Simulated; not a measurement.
# CCo3, PBE: a self-consistent calculation at fixed positions

Program: an electronic-structure code (development build), plane waves with its own PAW datasets. The cell is a known structure type with other elements put in, then strained and with its atoms displaced. It was generated, and needn't be a real material.

## Input

Lengths are in Å, energies in eV and positions fractional. Keys for the starting density, mixing and convergence are left out.

```yaml
crystal:
  lattice:
    - [3.382103, -0.002629, 0.002292]
    - [-0.002629, 3.375333, -0.000537]
    - [0.002292, -0.000537, 3.380514]
  atoms:
    - { symbol: C, position: [0.990813, 0.996252, 0.004346] }
    - { symbol: Co, position: [0.003827, 0.482829, 0.519289] }
    - { symbol: Co, position: [0.503042, 0.007919, 0.485173] }
    - { symbol: Co, position: [0.543372, 0.538358, 0.983432] }
kpoints:
  mp_grid: { grid: [5, 5, 5], shift: [0.5, 0.0, 0.0] }
magnetization:
  spin_polarized: false
scf:
  occupations: { method: fermi_dirac }
  lower_state_search: "off"
hamiltonian:
  pseudopotentials: { kind: paw }
  xc: pbe
basis:
  ecutwfc: 420
```

## Result

- Free energy: -15625.6057 eV per cell, -3906.4014 eV per atom (its zero depends on the PAW datasets)
- Energy extrapolated to zero smearing: -15625.4906 eV per cell
- Valence electrons: 55
- k-points at the start of the run: 63
- Spin: not polarised

Electrons near each atom are the smooth valence density's integral over a sphere (radii in Å: C 1.06, Co 1.39). The spheres may overlap, only waves up to 11 Å⁻¹ are summed, and the values aren't ionic charges.

| Atom | Electrons |
|---|---|
| C 1 | 3.47 |
| Co 2 | 17.15 |
| Co 3 | 17.10 |
| Co 4 | 17.21 |

Long-wave Fourier components of the smooth valence density, as its integral over the cell times exp(-iG·r), in electrons:

| h k l | d, Å | Re | Im |
|---|---|---|---|
| 1 0 0 | 3.382 | -10.3 | 3.69 |
| 0 0 1 | 3.381 | -10.7 | 1.70 |
| 0 1 0 | 3.375 | -10.4 | 1.15 |
| 1 0 1 | 2.393 | -9.09 | 4.31 |
| 1 -1 0 | 2.391 | -9.23 | 0.82 |
| 1 0 -1 | 2.389 | -8.57 | 1.88 |
| 0 1 -1 | 2.389 | -8.85 | 7.90 |
| 0 1 1 | 2.388 | -9.21 | 0.87 |
| 1 1 0 | 2.387 | -10.7 | -5.47 |
| 1 -1 1 | 1.953 | 28.7 | -0.51 |
| 1 -1 -1 | 1.951 | 28.9 | -1.89 |
| 1 1 1 | 1.951 | 28.2 | -3.80 |
| 1 1 -1 | 1.949 | 26.9 | -4.91 |
| 2 0 0 | 1.691 | 23.8 | -4.84 |

This state isn't known to be the ground state.
